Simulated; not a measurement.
# N5P3, PBE0: a self-consistent calculation at fixed positions

Program: an electronic-structure code (development build), plane waves with its own PAW datasets. The cell is strained, with displaced atoms. It was generated, and needn't be a real material.

## Input

Lengths are in Å, energies in eV and positions fractional. Keys for the starting density, mixing and convergence are left out.

```yaml
crystal:
  lattice:
    - [-0.010132, 2.6026, -0.057293]
    - [-0.062032, -0.096478, 4.303403]
    - [6.529508, 1.324585, -2.271078]
  atoms:
    - { symbol: "N", position: [0.104111, 0.969746, 0.793612] }
    - { symbol: "N", position: [0.88083, 0.18291, 0.202406] }
    - { symbol: "N", position: [0.538979, 0.538572, 0.007273] }
    - { symbol: P, position: [0.652808, 0.775846, 0.645401] }
    - { symbol: P, position: [0.338006, 0.121808, 0.368932] }
    - { symbol: P, position: [0.939864, 0.341411, 0.015592] }
    - { symbol: "N", position: [0.774754, 0.937504, 0.451163] }
    - { symbol: "N", position: [0.224513, 0.50518, 0.551241] }
kpoints:
  mp_grid: { grid: [5, 3, 2], shift: [0, 0, 0] }
magnetization:
  spin_polarized: false
scf:
  occupations: { method: fermi_dirac, width: 0.0816 }
hamiltonian:
  pseudopotentials: { kind: paw }
  xc: pbe0
basis:
  ecutwfc: 420
```

## Result

The hybrid ran on the mesh above. Its free energy and density were then corrected to a 7×5×3 mesh, by adding the change that a PBE run showed between the two meshes.

- Free energy: -4188.6101 eV per cell, -523.5763 eV per atom (its zero depends on the PAW datasets)
- Valence electrons: 40
- k-points at the start of the run: 16
- Spin: not polarised

Electrons near each atom are the smooth valence density's integral over a sphere (radii in Å: N 1.02, P 1.39). The spheres may overlap, only waves up to 11 Å⁻¹ are summed, and the values aren't ionic charges.

| Atom | Electrons |
|---|---|
| N 1 | 5.43 |
| N 2 | 5.37 |
| N 3 | 5.53 |
| P 4 | 7.81 |
| P 5 | 7.20 |
| P 6 | 7.88 |
| N 7 | 5.46 |
| N 8 | 5.49 |

Long-wave Fourier components of the smooth valence density, as its integral over the cell times exp(-iG·r), in electrons:

| h k l | d, Å | Re | Im |
|---|---|---|---|
| 0 0 1 | 6.501 | -2.67 | -0.26 |
| 0 1 -1 | 4.117 | 2.35 | -3.14 |
| 0 1 0 | 4.047 | 2.17 | -1.63 |
| 0 0 2 | 3.251 | 4.66 | -0.92 |
| 0 1 -2 | 3.097 | -8.48 | -3.88 |
| 0 1 1 | 3.010 | -8.96 | -3.25 |
| 1 0 0 | 2.554 | 2.47 | 1.40 |
| 1 0 1 | 2.546 | 3.58 | 1.59 |
| 1 -1 1 | 2.270 | 4.44 | -1.98 |
| 0 1 -3 | 2.254 | -7.02 | 6.14 |
| 1 0 -1 | 2.239 | -5.26 | 0.86 |
| 1 0 2 | 2.221 | -4.61 | 0.90 |
| 0 1 2 | 2.197 | -7.02 | 6.47 |
| 1 1 0 | 2.183 | 4.79 | 0.74 |

This state isn't known to be the ground state.
